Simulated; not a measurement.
# Co2Sb2S2, PBEsol +U: a self-consistent calculation at fixed positions

Program: an electronic-structure code (development build), plane waves with its own PAW datasets. The cell is strained, with displaced atoms. It was generated, and needn't be a real material.

## Input

Lengths are in Å, energies in eV and positions fractional. Keys for the starting density, mixing and convergence are left out.

```yaml
crystal:
  lattice:
    - [4.735842, 0.005353, 0.008017]
    - [0.006429, 5.712724, -0.02873]
    - [0.005936, -0.017713, 3.520464]
  atoms:
    - { symbol: Co, position: [0.278196, 0.020092, 0.97891] }
    - { symbol: Co, position: [0.724844, 0.497, 0.49208] }
    - { symbol: Sb, position: [0.994632, 0.386239, 0.042922] }
    - { symbol: Sb, position: [0.974877, 0.85743, 0.49686] }
    - { symbol: S, position: [0.418377, 0.619848, 0.961475] }
    - { symbol: S, position: [0.515733, 0.146186, 0.452892] }
kpoints:
  mp_grid: { grid: [4, 3, 5], shift: [0.5, 0.0, 0.5] }
magnetization:
  spin_polarized: false
scf:
  occupations: { method: fermi_dirac }
  lower_state_search: "off"
hamiltonian:
  pseudopotentials: { kind: paw }
  xc: pbesol
  hubbard:
    projectors: all-electron-ortho-atomic
    sites: [{ species: Co, l: d, u_eff: 5.66 }]
basis:
  ecutwfc: 420
```

## Result

- Free energy: -24765.6827 eV per cell, -4127.6138 eV per atom (its zero depends on the PAW datasets)
- Energy extrapolated to zero smearing: -24765.6694 eV per cell
- Valence electrons: 76
- k-points at the start of the run: 30
- Spin: not polarised

Electrons near each atom are the smooth valence density's integral over a sphere (radii in Å: Co 1.39, Sb 1.40, S 1.32). The spheres may overlap, only waves up to 11 Å⁻¹ are summed, and the values aren't ionic charges.

| Atom | Electrons |
|---|---|
| Co 1 | 17.43 |
| Co 2 | 17.74 |
| Sb 3 | 13.57 |
| Sb 4 | 13.29 |
| S 5 | 5.46 |
| S 6 | 5.54 |

Eigenvalues of the Hubbard occupation matrices (for one spin):

- Co 1 3d: 0.58 0.62 0.93 0.95 0.96
- Co 2 3d: 0.63 0.65 0.93 0.94 0.95

Long-wave Fourier components of the smooth valence density, as its integral over the cell times exp(-iG·r), in electrons:

| h k l | d, Å | Re | Im |
|---|---|---|---|
| 0 1 0 | 5.713 | -2.33 | -1.22 |
| 1 0 0 | 4.736 | 10.4 | 0.64 |
| 1 1 0 | 3.650 | -2.65 | -22.9 |
| 1 -1 0 | 3.642 | -0.43 | -27.2 |
| 0 0 1 | 3.520 | -0.45 | -1.89 |
| 0 1 -1 | 3.010 | 12.1 | -13.2 |
| 0 1 1 | 2.984 | 7.77 | -7.10 |
| 0 2 0 | 2.856 | 23.3 | 9.43 |
| 1 0 1 | 2.830 | 2.50 | -29.0 |
| 1 0 -1 | 2.821 | -2.85 | -24.2 |
| 1 -1 1 | 2.543 | -10.4 | 14.6 |
| 1 1 -1 | 2.539 | -12.0 | -14.6 |
| 1 1 1 | 2.529 | -11.7 | -11.4 |
| 1 -1 -1 | 2.520 | -12.9 | 10.8 |

This state isn't known to be the ground state.
